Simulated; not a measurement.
# O8Se2Cd2, PBE: a self-consistent calculation at fixed positions

Program: an electronic-structure code (development build), plane waves with its own PAW datasets. The cell is a known structure type with other elements put in, at an estimated volume. It was generated, and needn't be a real material.

## Input

Lengths are in Å, energies in eV and positions fractional. Keys for the starting density, mixing and convergence are left out.

```yaml
crystal:
  lattice:
    - [4.751098, 0.0, 0.0]
    - [0.0, 4.772234, 0.0]
    - [0.0, 0.0, 6.631636]
  atoms:
    - { symbol: O, position: [0.36, 0.6703, 0.0] }
    - { symbol: O, position: [0.64, 0.1703, 0.5] }
    - { symbol: Se, position: [0.6657, 0.7306, 0.0] }
    - { symbol: Se, position: [0.3343, 0.2306, 0.5] }
    - { symbol: O, position: [0.7009, 0.0421, 0.0] }
    - { symbol: O, position: [0.2991, 0.5421, 0.5] }
    - { symbol: Cd, position: [0.14161, 0.25, 0.0] }
    - { symbol: Cd, position: [0.85839, 0.75, 0.5] }
    - { symbol: O, position: [0.8052, 0.6013, 0.1798] }
    - { symbol: O, position: [0.8052, 0.6013, 0.8202] }
    - { symbol: O, position: [0.1948, 0.1013, 0.6798] }
    - { symbol: O, position: [0.1948, 0.1013, 0.3202] }
kpoints:
  mp_grid: { grid: [4, 4, 3], shift: [0.5, 0.5, 0.5] }
magnetization:
  spin_polarized: false
scf:
  occupations: { method: fermi_dirac, width: 0.0297 }
  lower_state_search: "off"
hamiltonian:
  pseudopotentials: { kind: paw }
  xc: pbe
basis:
  ecutwfc: 420
```

## Result

- Free energy: -31970.1310 eV per cell, -2664.1776 eV per atom (its zero depends on the PAW datasets)
- Energy extrapolated to zero smearing: -31970.1310 eV per cell
- Valence electrons: 120
- k-points at the start of the run: 8
- Spin: not polarised

Electrons near each atom are the smooth valence density's integral over a sphere (radii in Å: O 0.95, Se 1.40, Cd 1.40). The spheres may overlap, only waves up to 11 Å⁻¹ are summed, and the values aren't ionic charges.

| Atom | Electrons |
|---|---|
| O 1 | 6.11 |
| O 2 | 6.11 |
| Se 3 | 21.36 |
| Se 4 | 21.36 |
| O 5 | 6.07 |
| O 6 | 6.07 |
| Cd 7 | 18.53 |
| Cd 8 | 18.53 |
| O 9 | 6.08 |
| O 10 | 6.08 |
| O 11 | 6.08 |
| O 12 | 6.08 |

Long-wave Fourier components of the smooth valence density, as the integral over the cell of the density times exp(-iG·r), in electrons:

| h k l | d, Å | Re | Im |
|---|---|---|---|
| 1 0 0 | 4.751 | 4.93 | 0.00 |
| 0 1 1 | 3.873 | -4.99 | 4.58 |
| 0 1 -1 | 3.873 | -4.99 | 4.58 |
| 1 0 1 | 3.862 | 0.00 | 6.88 |
| 1 0 -1 | 3.862 | 0.00 | 6.88 |
| 1 1 0 | 3.367 | -43.3 | -4.46 |
| 1 -1 0 | 3.367 | 43.3 | -4.46 |
| 0 0 2 | 3.316 | 57.6 | 0.00 |
| 1 1 1 | 3.002 | -0.73 | -30.3 |
| 1 1 -1 | 3.002 | -0.73 | -30.3 |
| 1 -1 1 | 3.002 | -0.73 | 30.3 |
| 1 -1 -1 | 3.002 | -0.73 | 30.3 |
| 1 0 2 | 2.719 | -5.81 | 0.00 |
| 1 0 -2 | 2.719 | -5.81 | 0.00 |

This state isn't known to be the ground state.
